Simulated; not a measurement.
# As2Tm6Fe, PBE: a self-consistent calculation at fixed positions

Program: an electronic-structure code (development build), plane waves with its own PAW datasets. The cell is a known structure type with other elements put in, then strained and with its atoms displaced. It was generated, and needn't be a real material.

## Input

Lengths are in Å, energies in eV and positions fractional. Keys for the starting density, mixing and convergence are left out.

```yaml
crystal:
  lattice:
    - [7.821741, -0.096728, -0.020411]
    - [-3.994639, 6.543876, -0.006733]
    - [-0.0105, -0.010062, 3.926594]
  atoms:
    - { symbol: As, position: [0.31734, 0.6367, 0.988555] }
    - { symbol: As, position: [0.63658, 0.304861, 0.013241] }
    - { symbol: Tm, position: [0.270911, 0.988177, 0.985345] }
    - { symbol: Tm, position: [0.774706, 0.751366, 0.988008] }
    - { symbol: Tm, position: [0.007754, 0.249254, 0.998173] }
    - { symbol: Tm, position: [0.629393, 0.006263, 0.515929] }
    - { symbol: Tm, position: [0.373575, 0.374353, 0.476554] }
    - { symbol: Tm, position: [0.016194, 0.590109, 0.577694] }
    - { symbol: Fe, position: [0.994581, 0.991902, 0.485007] }
kpoints:
  mp_grid: { grid: [3, 3, 5], shift: [0.0, 0.0, 0.0] }
magnetization:
  spin_polarized: false
scf:
  occupations: { method: fermi_dirac }
  lower_state_search: "off"
hamiltonian:
  pseudopotentials: { kind: paw }
  xc: pbe
basis:
  ecutwfc: 420
```

## Result

- Free energy: -91664.9760 eV per cell, -10184.9973 eV per atom (its zero depends on the PAW datasets)
- Energy extrapolated to zero smearing: -91663.9635 eV per cell
- Valence electrons: 184
- k-points at the start of the run: 23
- Spin: not polarised

Electrons near each atom are the smooth valence density's integral over a sphere (radii in Å: As 1.40, Tm 1.40, Fe 1.40). The spheres may overlap, only waves up to 11 Å⁻¹ are summed, and the values aren't ionic charges.

| Atom | Electrons |
|---|---|
| As 1 | 14.29 |
| As 2 | 14.27 |
| Tm 3 | 21.10 |
| Tm 4 | 21.07 |
| Tm 5 | 21.18 |
| Tm 6 | 20.96 |
| Tm 7 | 20.98 |
| Tm 8 | 21.00 |
| Fe 9 | 15.83 |

Long-wave Fourier components of the smooth valence density, as its integral over the cell times exp(-iG·r), in electrons:

| h k l | d, Å | Re | Im |
|---|---|---|---|
| 1 -1 0 | 6.775 | 7.23 | 2.95 |
| 1 0 0 | 6.626 | 13.5 | -4.59 |
| 0 1 0 | 6.494 | 11.0 | -4.68 |
| 0 0 1 | 3.926 | 12.7 | 9.47 |
| 2 -1 0 | 3.910 | -2.99 | 6.54 |
| 1 -2 0 | 3.829 | -6.19 | 0.04 |
| 1 1 0 | 3.748 | -10.3 | 18.1 |
| 1 -1 -1 | 3.400 | -1.83 | 4.29 |
| 1 -1 1 | 3.394 | 2.87 | -17.5 |
| 1 0 -1 | 3.389 | 2.21 | -9.55 |
| 2 -2 0 | 3.388 | 10.8 | 1.08 |
| 0 1 -1 | 3.368 | 9.97 | 6.14 |
| 1 0 1 | 3.367 | 1.34 | 5.98 |
| 0 1 1 | 3.352 | -6.99 | 0.03 |

This state isn't known to be the ground state.
